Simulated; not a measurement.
# I2Li2O4H8, PBE: a self-consistent calculation at fixed positions

Program: an electronic-structure code (development build), plane waves with its own PAW datasets. The cell is a slab in vacuum. It was generated, and needn't be a real material.

## Input

Lengths are in Å, energies in eV and positions fractional. Keys for the starting density, mixing and convergence are left out.

```yaml
crystal:
  lattice:
    - [11.272092, 0.0, 0.0]
    - [-0.63786, -5.387047, 0.0]
    - [0.0, 0.0, 11.222849]
  atoms:
    - { symbol: I, position: [0.042684, 0.520453, 0.119691] }
    - { symbol: I, position: [0.681249, 0.680427, 0.064857] }
    - { symbol: Li, position: [0.308484, 0.830078, 0.113408] }
    - { symbol: Li, position: [0.418749, 0.377962, 0.070203] }
    - { symbol: O, position: [0.894046, 0.010239, 0.284232] }
    - { symbol: O, position: [0.367053, 0.556742, 0.218255] }
    - { symbol: O, position: [0.25617, 0.126987, 0.036577] }
    - { symbol: O, position: [0.474982, 0.071106, 0.147955] }
    - { symbol: H, position: [0.81555, 0.959709, 0.238506] }
    - { symbol: H, position: [0.439617, 0.602358, 0.267357] }
    - { symbol: H, position: [0.925959, 0.154222, 0.241047] }
    - { symbol: H, position: [0.328634, 0.40136, 0.261044] }
    - { symbol: H, position: [0.776152, 0.492613, 0.267327] }
    - { symbol: H, position: [0.473622, 0.073351, 0.239668] }
    - { symbol: H, position: [0.176486, 0.153641, 0.058055] }
    - { symbol: H, position: [0.551397, 0.045569, 0.123715] }
kpoints:
  mp_grid: { grid: [2, 4, 1], shift: [0.0, 0.5, 0.0] }
magnetization:
  spin_polarized: false
scf:
  occupations: { method: fermi_dirac }
  lower_state_search: "off"
hamiltonian:
  pseudopotentials: { kind: paw }
  xc: pbe
basis:
  ecutwfc: 420
```

## Result

- Free energy: -17832.3534 eV per cell, -1114.5221 eV per atom (its zero depends on the PAW datasets)
- Energy extrapolated to zero smearing: -17832.2590 eV per cell
- Valence electrons: 72
- k-points at the start of the run: 4
- Spin: not polarised

Electrons near each atom are the smooth valence density's integral over a sphere (radii in Å: I 1.40, Li 1.40, O 0.95, H 0.66). The spheres may overlap, only waves up to 11 Å⁻¹ are summed, and the values aren't ionic charges.

| Atom | Electrons |
|---|---|
| I 1 | 14.99 |
| I 2 | 15.00 |
| Li 3 | 2.86 |
| Li 4 | 2.82 |
| O 5 | 5.90 |
| O 6 | 5.93 |
| O 7 | 5.77 |
| O 8 | 5.99 |
| H 9 | 0.91 |
| H 10 | 0.98 |
| H 11 | 1.10 |
| H 12 | 0.91 |
| H 13 | 0.41 |
| H 14 | 0.90 |
| H 15 | 1.08 |
| H 16 | 1.15 |

Long-wave Fourier components of the smooth valence density, as its integral over the cell times exp(-iG·r), in electrons:

| h k l | d, Å | Re | Im |
|---|---|---|---|
| 0 0 1 | 11.223 | 42.3 | -44.7 |
| 1 0 0 | 11.194 | -0.68 | -0.62 |
| 1 0 1 | 7.926 | -4.57 | -2.69 |
| 1 0 -1 | 7.926 | -2.14 | -0.41 |
| 0 0 2 | 5.611 | 2.01 | -38.1 |
| 2 0 0 | 5.597 | 2.89 | 0.13 |
| 0 1 0 | 5.387 | -10.3 | 8.60 |
| 1 -1 0 | 5.094 | 6.50 | 3.38 |
| 1 0 2 | 5.016 | -6.86 | 4.37 |
| 1 0 -2 | 5.016 | 1.21 | -0.45 |
| 2 0 1 | 5.009 | 4.50 | -19.4 |
| 2 0 -1 | 5.009 | -9.44 | -3.61 |
| 0 1 1 | 4.856 | -5.67 | 13.0 |
| 0 1 -1 | 4.856 | -14.5 | 1.03 |

This state isn't known to be the ground state.
